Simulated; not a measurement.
# Au6S16P4, a composed functional: a self-consistent calculation at fixed positions

Program: an electronic-structure code (development build), plane waves with its own PAW datasets. The cell is a slab in vacuum. It was generated, and needn't be a real material.

## Input

Lengths are in Å, energies in eV and positions fractional. Keys for the starting density, mixing and convergence are left out.

```yaml
crystal:
  lattice:
    - [6.847317, 0.0, 0.0]
    - [-3.44376, -5.935767, 0.0]
    - [0.0, 0.0, 30.74856118]
  atoms:
    - { symbol: Au, position: [0.014737, 0.514633, 0.41827133] }
    - { symbol: Au, position: [0.010341, 0.492798, 0.65703139] }
    - { symbol: Au, position: [0.501991, 0.003342, 0.41789578] }
    - { symbol: Au, position: [0.521585, 0.027434, 0.6589107] }
    - { symbol: Au, position: [0.462354, 0.501366, 0.41222133] }
    - { symbol: Au, position: [0.456475, 0.489462, 0.64952585] }
    - { symbol: S, position: [0.843148, 0.179655, 0.4611765] }
    - { symbol: S, position: [0.83061, 0.176875, 0.6938438] }
    - { symbol: S, position: [0.340334, 0.178511, 0.45595691] }
    - { symbol: S, position: [0.328792, 0.160971, 0.69902063] }
    - { symbol: S, position: [0.825319, 0.676746, 0.45654162] }
    - { symbol: S, position: [0.818491, 0.624443, 0.69351568] }
    - { symbol: S, position: [0.179854, 0.831117, 0.37532807] }
    - { symbol: S, position: [0.17006, 0.829292, 0.6088732] }
    - { symbol: S, position: [0.194924, 0.33723, 0.37444401] }
    - { symbol: S, position: [0.156027, 0.344675, 0.61299491] }
    - { symbol: S, position: [0.665993, 0.841445, 0.37186492] }
    - { symbol: S, position: [0.651953, 0.826485, 0.60954965] }
    - { symbol: P, position: [0.641825, 0.308799, 0.48465029] }
    - { symbol: P, position: [0.653473, 0.319879, 0.7235643] }
    - { symbol: P, position: [0.31422, 0.657981, 0.34365595] }
    - { symbol: P, position: [0.34177, 0.681975, 0.57387323] }
    - { symbol: S, position: [0.668332, 0.339584, 0.31665371] }
    - { symbol: S, position: [0.658557, 0.337196, 0.55146078] }
    - { symbol: S, position: [0.300777, 0.674014, 0.2764357] }
    - { symbol: S, position: [0.323651, 0.689681, 0.51401935] }
kpoints:
  mp_grid: { grid: [3, 3, 1], shift: [0.5, 0.0, 0.0] }
magnetization:
  spin_polarized: false
scf:
  occupations: { method: fermi_dirac }
  lower_state_search: "off"
hamiltonian:
  pseudopotentials: { kind: paw }
  xc: { exchange: { slater: 0.41, rpbe: 0.59 }, correlation: pbe }
efield:
  axis: 3
  dipole_correction: true
basis:
  ecutwfc: 420
```

## Result

- Free energy: -95106.4623 eV per cell, -3657.9409 eV per atom (its zero depends on the PAW datasets)
- Energy extrapolated to zero smearing: -95106.1828 eV per cell
- Valence electrons: 230
- k-points at the start of the run: 5
- Spin: not polarised

Electrons near each atom are the smooth valence density's integral over a sphere (radii in Å: Au 1.40, S 1.32, P 1.39). The spheres may overlap, only waves up to 11 Å⁻¹ are summed, and the values aren't ionic charges.

| Atom | Electrons |
|---|---|
| Au 1 | 18.07 |
| Au 2 | 18.37 |
| Au 3 | 18.14 |
| Au 4 | 18.24 |
| Au 5 | 18.45 |
| Au 6 | 18.22 |
| S 7 | 5.47 |
| S 8 | 5.95 |
| S 9 | 5.68 |
| S 10 | 5.58 |
| S 11 | 5.28 |
| S 12 | 5.66 |
| S 13 | 5.60 |
| S 14 | 5.32 |
| S 15 | 5.99 |
| S 16 | 5.79 |
| S 17 | 5.34 |
| S 18 | 5.44 |
| P 19 | 5.36 |
| P 20 | 5.26 |
| P 21 | 5.23 |
| P 22 | 5.41 |
| S 23 | 4.81 |
| S 24 | 5.27 |
| S 25 | 5.17 |
| S 26 | 5.53 |

Long-wave Fourier components of the smooth valence density, as its integral over the cell times exp(-iG·r), in electrons:

| h k l | d, Å | Re | Im |
|---|---|---|---|
| 0 0 1 | 30.749 | -158 | 22.8 |
| 0 0 2 | 15.374 | 13.5 | -3.67 |
| 0 0 3 | 10.249 | 77.0 | -48.7 |
| 0 0 4 | 7.687 | -70.8 | 85.1 |
| 0 0 5 | 6.150 | 24.7 | -69.8 |
| 1 -1 0 | 5.940 | -44.7 | 6.61 |
| 0 1 0 | 5.936 | -41.4 | -4.09 |
| 1 0 0 | 5.923 | -40.9 | -9.81 |
| 1 -1 1 | 5.832 | 35.6 | -9.53 |
| 1 -1 -1 | 5.832 | 23.3 | -2.69 |
| 0 1 1 | 5.828 | 42.0 | -1.00 |
| 0 1 -1 | 5.828 | 14.5 | 2.02 |
| 1 0 1 | 5.816 | 19.2 | 6.61 |
| 1 0 -1 | 5.816 | 37.5 | 9.32 |

This state isn't known to be the ground state.
